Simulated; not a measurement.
# Tl2Cr2S4, PBEsol +U: a self-consistent calculation at fixed positions

Program: an electronic-structure code (development build), plane waves with its own PAW datasets. The cell is a known structure type with other elements put in, at an estimated volume. It was generated, and needn't be a real material.

## Input

Lengths are in Å, energies in eV and positions fractional. Keys for the starting density, mixing and convergence are left out.

```yaml
crystal:
  lattice:
    - [0.0, 5.395616, 0.0]
    - [5.923007, -2.697808, 0.0]
    - [2.782292, 2.697808, -6.18653]
  atoms:
    - { symbol: Tl, position: [0.034, 0.709, 0.641] }
    - { symbol: Tl, position: [0.966, 0.291, 0.359] }
    - { symbol: Cr, position: [0.254, 0.0, 0.0] }
    - { symbol: Cr, position: [0.746, 0.0, 0.0] }
    - { symbol: S, position: [0.259, 0.219, 0.701] }
    - { symbol: S, position: [0.741, 0.781, 0.299] }
    - { symbol: S, position: [0.416, 0.74, 0.908] }
    - { symbol: S, position: [0.584, 0.26, 0.092] }
kpoints:
  mp_grid: { grid: [4, 4, 3], shift: [0.0, 0.5, 0.5] }
magnetization:
  spin_polarized: true
scf:
  occupations: { method: methfessel_paxton, width: 0.0375 }
hamiltonian:
  pseudopotentials: { kind: paw }
  xc: pbesol
  hubbard:
    projectors: all-electron-ortho-atomic
    sites: [{ species: Cr, l: d, u_eff: 2.75 }]
    double_counting: amf
basis:
  ecutwfc: 420
```

## Result

- Free energy: -32833.0630 eV per cell, -4104.1329 eV per atom (its zero depends on the PAW datasets)
- Energy extrapolated to zero smearing: -32833.0630 eV per cell
- Valence electrons: 78
- k-points at the start of the run: 24 (the crystal's symmetry wasn't imposed)
- Spin: collinear
- Total spin moment of the cell: about 0.0 μB

Electrons near each atom are the smooth valence density's integral over a sphere (radii in Å: Tl 1.40, Cr 1.40, S 1.32). The spheres may overlap, only waves up to 11 Å⁻¹ are summed, and the values aren't ionic charges. The spin moments are the program's own, from other spheres that don't overlap.

| Atom | Electrons | Spin moment, μB |
|---|---|---|
| Tl 1 | 11.12 | 0.00 |
| Tl 2 | 11.12 | 0.00 |
| Cr 3 | 13.50 | 0.77 |
| Cr 4 | 13.50 | -0.77 |
| S 5 | 5.24 | 0.00 |
| S 6 | 5.24 | 0.00 |
| S 7 | 5.30 | 0.00 |
| S 8 | 5.30 | 0.00 |

Long-wave Fourier components of the smooth valence density, as the integral over the cell of the density times exp(-iG·r), in electrons:

| h k l | d, Å | Re | Im |
|---|---|---|---|
| 0 0 1 | 6.186 | 16.5 | 0.00 |
| 0 1 0 | 5.402 | 20.1 | 0.00 |
| 0 1 1 | 5.281 | 14.5 | 0.00 |
| 1 0 1 | 4.805 | -4.95 | 0.00 |
| 1 -1 0 | 4.805 | -4.95 | 0.00 |
| 1 0 0 | 4.242 | 9.95 | 0.00 |
| 1 -1 1 | 4.242 | 9.95 | 0.00 |
| 1 0 2 | 3.465 | -9.56 | 0.00 |
| 1 -1 -1 | 3.465 | -9.56 | 0.00 |
| 0 1 -1 | 3.431 | 31.2 | 0.00 |
| 0 1 2 | 3.339 | 25.0 | 0.00 |
| 1 1 1 | 3.169 | -3.63 | 0.00 |
| 1 -2 0 | 3.169 | -3.63 | 0.00 |
| 0 0 2 | 3.093 | 13.8 | 0.00 |

This state isn't known to be the ground state.
